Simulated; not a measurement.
# Hg2La2Se6Cs2, r2SCAN: a self-consistent calculation at fixed positions

Program: an electronic-structure code (development build), plane waves with its own PAW datasets. The cell is a crystal's, with a point defect. It was generated, and needn't be a real material.

## Input

Lengths are in Å, energies in eV and positions fractional. Keys for the starting density, mixing and convergence are left out.

```yaml
crystal:
  lattice:
    - [4.438763, -0.010076, 0.069059]
    - [2.237389, -7.921193, 0.099524]
    - [-0.179, 0.094262, -11.340479]
  atoms:
    - { symbol: Hg, position: [0.427013, 0.086153, 0.768261] }
    - { symbol: Hg, position: [0.526149, 0.935442, 0.247101] }
    - { symbol: La, position: [0.022814, 0.989004, 0.99884] }
    - { symbol: Se, position: [0.997585, 0.99582, 0.495214] }
    - { symbol: Cs, position: [0.739448, 0.522768, 0.738627] }
    - { symbol: Cs, position: [0.26445, 0.477568, 0.250193] }
    - { symbol: Se, position: [0.370931, 0.257368, 0.972095] }
    - { symbol: Se, position: [0.605283, 0.74774, 0.438336] }
    - { symbol: Se, position: [0.65319, 0.750173, 0.064496] }
    - { symbol: La, position: [0.351315, 0.263942, 0.544548] }
    - { symbol: Se, position: [0.105656, 0.864309, 0.755361] }
    - { symbol: Se, position: [0.93498, 0.137797, 0.251367] }
kpoints:
  mp_grid: { grid: [4, 3, 2], shift: [0.0, 0.5, 0.0] }
magnetization:
  spin_polarized: false
scf:
  occupations: { method: fermi_dirac }
  lower_state_search: "off"
hamiltonian:
  pseudopotentials: { kind: paw }
  xc: r2scan
basis:
  ecutwfc: 500
```

## Result

- Free energy: -84435.0082 eV per cell, -7036.2507 eV per atom (its zero depends on the PAW datasets)
- Energy extrapolated to zero smearing: -84434.8959 eV per cell
- Valence electrons: 176
- k-points at the start of the run: 14
- Spin: not polarised

Electrons near each atom are the smooth valence density's integral over a sphere (radii in Å: Hg 1.40, La 1.40, Se 1.40, Cs 1.40). The spheres may overlap, only waves up to 11 Å⁻¹ are summed, and the values aren't ionic charges.

| Atom | Electrons |
|---|---|
| Hg 1 | 18.71 |
| Hg 2 | 18.64 |
| La 3 | 8.16 |
| Se 4 | 14.80 |
| Cs 5 | 6.67 |
| Cs 6 | 6.69 |
| Se 7 | 15.02 |
| Se 8 | 14.90 |
| Se 9 | 15.12 |
| La 10 | 8.17 |
| Se 11 | 15.03 |
| Se 12 | 14.98 |

Long-wave Fourier components of the smooth valence density, as its integral over the cell times exp(-iG·r), in electrons:

| h k l | d, Å | Re | Im |
|---|---|---|---|
| 0 0 1 | 11.335 | 2.54 | -7.10 |
| 0 1 0 | 7.915 | 60.4 | 4.78 |
| 0 1 -1 | 6.540 | -11.6 | -5.53 |
| 0 1 1 | 6.440 | 5.05 | -8.36 |
| 0 0 2 | 5.668 | -12.9 | 5.00 |
| 0 1 -2 | 4.644 | -19.3 | -1.32 |
| 0 1 2 | 4.573 | -13.3 | 8.07 |
| 1 1 0 | 4.277 | -19.9 | -10.1 |
| 1 0 0 | 4.268 | -19.2 | -3.60 |
| 1 1 -1 | 4.048 | -2.43 | 3.17 |
| 1 0 -1 | 4.028 | -34.0 | -8.40 |
| 1 0 1 | 3.961 | 11.6 | -1.07 |
| 0 2 0 | 3.958 | -3.31 | 0.58 |
| 1 1 1 | 3.957 | -28.5 | 12.3 |

This state isn't known to be the ground state.
